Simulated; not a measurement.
# O12La4Mo2, r2SCAN: a self-consistent calculation at fixed positions

Program: an electronic-structure code (development build), plane waves with its own PAW datasets. The cell is disordered. It was generated, and needn't be a real material.

## Input

Lengths are in Å, energies in eV and positions fractional. Keys for the starting density, mixing and convergence are left out.

```yaml
crystal:
  lattice:
    - [4.821492, -1.344512, 0.671157]
    - [0.789573, 7.251519, -0.330443]
    - [0.669553, 1.058809, 7.534121]
  atoms:
    - { symbol: O, position: [0.79053, 0.004388, 0.415472] }
    - { symbol: O, position: [0.450837, 0.754353, 0.838798] }
    - { symbol: O, position: [0.159774, 0.995273, 0.437759] }
    - { symbol: O, position: [0.886294, 0.035935, 0.613563] }
    - { symbol: O, position: [0.472904, 0.049445, 0.480423] }
    - { symbol: O, position: [0.537532, 0.563596, 0.751839] }
    - { symbol: O, position: [0.214057, 0.622201, 0.56424] }
    - { symbol: O, position: [0.574419, 0.378487, 0.159338] }
    - { symbol: O, position: [0.529961, 0.744476, 0.049834] }
    - { symbol: O, position: [0.332708, 0.936768, 0.024295] }
    - { symbol: O, position: [0.682765, 0.818866, 0.635765] }
    - { symbol: O, position: [0.558115, 0.63452, 0.528178] }
    - { symbol: La, position: [0.792023, 0.094021, 0.076241] }
    - { symbol: La, position: [0.989612, 0.732131, 0.284943] }
    - { symbol: La, position: [0.962391, 0.544936, 0.892803] }
    - { symbol: La, position: [0.12579, 0.325432, 0.386566] }
    - { symbol: Mo, position: [0.193113, 0.964475, 0.765329] }
    - { symbol: Mo, position: [0.55403, 0.297476, 0.635392] }
kpoints:
  mp_grid: { grid: [4, 3, 3], shift: [0.5, 0.0, 0.5] }
magnetization:
  spin_polarized: false
scf:
  occupations: { method: fermi_dirac }
  lower_state_search: "off"
hamiltonian:
  pseudopotentials: { kind: paw }
  xc: r2scan
basis:
  ecutwfc: 500
```

## Result

- Free energy: -41786.2749 eV per cell, -2321.4597 eV per atom (its zero depends on the PAW datasets)
- Energy extrapolated to zero smearing: -41786.0357 eV per cell
- Valence electrons: 144
- k-points at the start of the run: 18
- Spin: not polarised

Electrons near each atom are the smooth valence density's integral over a sphere (radii in Å: O 0.95, La 1.40, Mo 1.40). The spheres may overlap, only waves up to 11 Å⁻¹ are summed, and the values aren't ionic charges.

| Atom | Electrons |
|---|---|
| O 1 | 5.61 |
| O 2 | 5.53 |
| O 3 | 5.60 |
| O 4 | 5.58 |
| O 5 | 5.54 |
| O 6 | 5.58 |
| O 7 | 5.52 |
| O 8 | 5.53 |
| O 9 | 5.47 |
| O 10 | 5.57 |
| O 11 | 5.44 |
| O 12 | 5.51 |
| La 13 | 8.19 |
| La 14 | 8.20 |
| La 15 | 8.18 |
| La 16 | 8.25 |
| Mo 17 | 12.43 |
| Mo 18 | 12.39 |

Long-wave Fourier components of the smooth valence density, as the integral over the cell of the density times exp(-iG·r), in electrons:

| h k l | d, Å | Re | Im |
|---|---|---|---|
| 0 0 1 | 7.446 | -18.3 | 17.2 |
| 0 1 0 | 7.132 | 14.9 | 11.4 |
| 0 1 1 | 5.542 | -12.3 | 8.22 |
| 1 0 0 | 4.880 | -11.9 | 0.55 |
| 0 1 -1 | 4.832 | 3.18 | 8.89 |
| 1 0 1 | 4.513 | 3.83 | -11.7 |
| 1 -1 0 | 4.438 | 3.10 | -4.16 |
| 1 -1 1 | 3.984 | -8.07 | 0.82 |
| 1 0 -1 | 3.753 | -6.07 | 12.6 |
| 0 0 2 | 3.723 | 8.05 | -9.07 |
| 1 1 0 | 3.713 | 15.0 | -5.28 |
| 1 1 1 | 3.664 | 11.4 | -6.93 |
| 1 -1 -1 | 3.661 | -16.2 | -4.35 |
| 0 2 0 | 3.566 | 10.5 | -1.47 |

This state isn't known to be the ground state.
